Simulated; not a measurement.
# Tl3Sc9B3, r2SCAN: a self-consistent calculation at fixed positions

Program: an electronic-structure code (development build), plane waves with its own PAW datasets. The cell is a slab in vacuum. It was generated, and needn't be a real material.

## Input

Lengths are in Å, energies in eV and positions fractional. Keys for the starting density, mixing and convergence are left out.

```yaml
crystal:
  lattice:
    - [4.528118, 0.0, 0.0]
    - [-0.009804, 4.548291, 0.0]
    - [0.0, 0.0, 28.58547569]
  atoms:
    - { symbol: Tl, position: [0.049397, 0.020526, 0.37777075] }
    - { symbol: Tl, position: [0.095839, 0.046487, 0.5382862] }
    - { symbol: Tl, position: [0.153999, 0.071613, 0.70264619] }
    - { symbol: Sc, position: [0.538492, 0.514237, 0.37791529] }
    - { symbol: Sc, position: [0.58935, 0.539687, 0.53654402] }
    - { symbol: Sc, position: [0.645297, 0.571095, 0.69812302] }
    - { symbol: Sc, position: [0.00738, 0.513443, 0.29735381] }
    - { symbol: Sc, position: [0.072716, 0.540215, 0.45909048] }
    - { symbol: Sc, position: [0.118439, 0.551791, 0.6202977] }
    - { symbol: Sc, position: [0.516069, 0.998018, 0.29738086] }
    - { symbol: Sc, position: [0.560638, 0.036195, 0.45921647] }
    - { symbol: Sc, position: [0.617448, 0.063856, 0.61902314] }
    - { symbol: B, position: [0.514256, 0.504184, 0.30113652] }
    - { symbol: B, position: [0.577614, 0.527331, 0.45975288] }
    - { symbol: B, position: [0.625687, 0.558563, 0.62077614] }
kpoints:
  mp_grid: { grid: [4, 4, 1], shift: [0.0, 0.5, 0.0] }
magnetization:
  spin_polarized: false
scf:
  occupations: { method: cold, width: 0.0989 }
  lower_state_search: "off"
hamiltonian:
  pseudopotentials: { kind: paw }
  xc: r2scan
efield:
  axis: 3
  dipole_correction: true
basis:
  ecutwfc: 500
```

## Result

- Free energy: -54113.2751 eV per cell, -3607.5517 eV per atom (its zero depends on the PAW datasets)
- Energy extrapolated to zero smearing: -54113.2737 eV per cell
- Valence electrons: 147
- k-points at the start of the run: 8
- Spin: not polarised

Electrons near each atom are the smooth valence density's integral over a sphere (radii in Å: Tl 1.40, Sc 1.40, B 1.15). The spheres may overlap, only waves up to 11 Å⁻¹ are summed, and the values aren't ionic charges.

| Atom | Electrons |
|---|---|
| Tl 1 | 11.47 |
| Tl 2 | 11.49 |
| Tl 3 | 11.36 |
| Sc 4 | 9.65 |
| Sc 5 | 9.64 |
| Sc 6 | 9.48 |
| Sc 7 | 9.60 |
| Sc 8 | 9.67 |
| Sc 9 | 9.65 |
| Sc 10 | 9.59 |
| Sc 11 | 9.66 |
| Sc 12 | 9.64 |
| B 13 | 2.98 |
| B 14 | 3.11 |
| B 15 | 3.08 |

Long-wave Fourier components of the smooth valence density, as its integral over the cell times exp(-iG·r), in electrons:

| h k l | d, Å | Re | Im |
|---|---|---|---|
| 0 0 1 | 28.585 | -97.0 | -1.33 |
| 0 0 2 | 14.293 | 5.46 | 0.57 |
| 0 0 3 | 9.528 | 32.2 | 0.82 |
| 0 0 4 | 7.146 | -4.56 | -0.27 |
| 0 0 5 | 5.717 | -22.0 | -1.91 |
| 0 0 6 | 4.764 | 8.05 | 3.09 |
| 0 1 0 | 4.548 | -3.25 | -0.22 |
| 1 0 0 | 4.528 | -3.90 | -0.67 |
| 0 1 1 | 4.492 | 3.67 | 2.18 |
| 0 1 -1 | 4.492 | 1.04 | -1.85 |
| 1 0 1 | 4.472 | 3.33 | 1.76 |
| 1 0 -1 | 4.472 | 1.74 | -1.78 |
| 0 1 2 | 4.334 | -0.90 | -0.01 |
| 0 1 -2 | 4.334 | 0.24 | -0.40 |

This state isn't known to be the ground state.
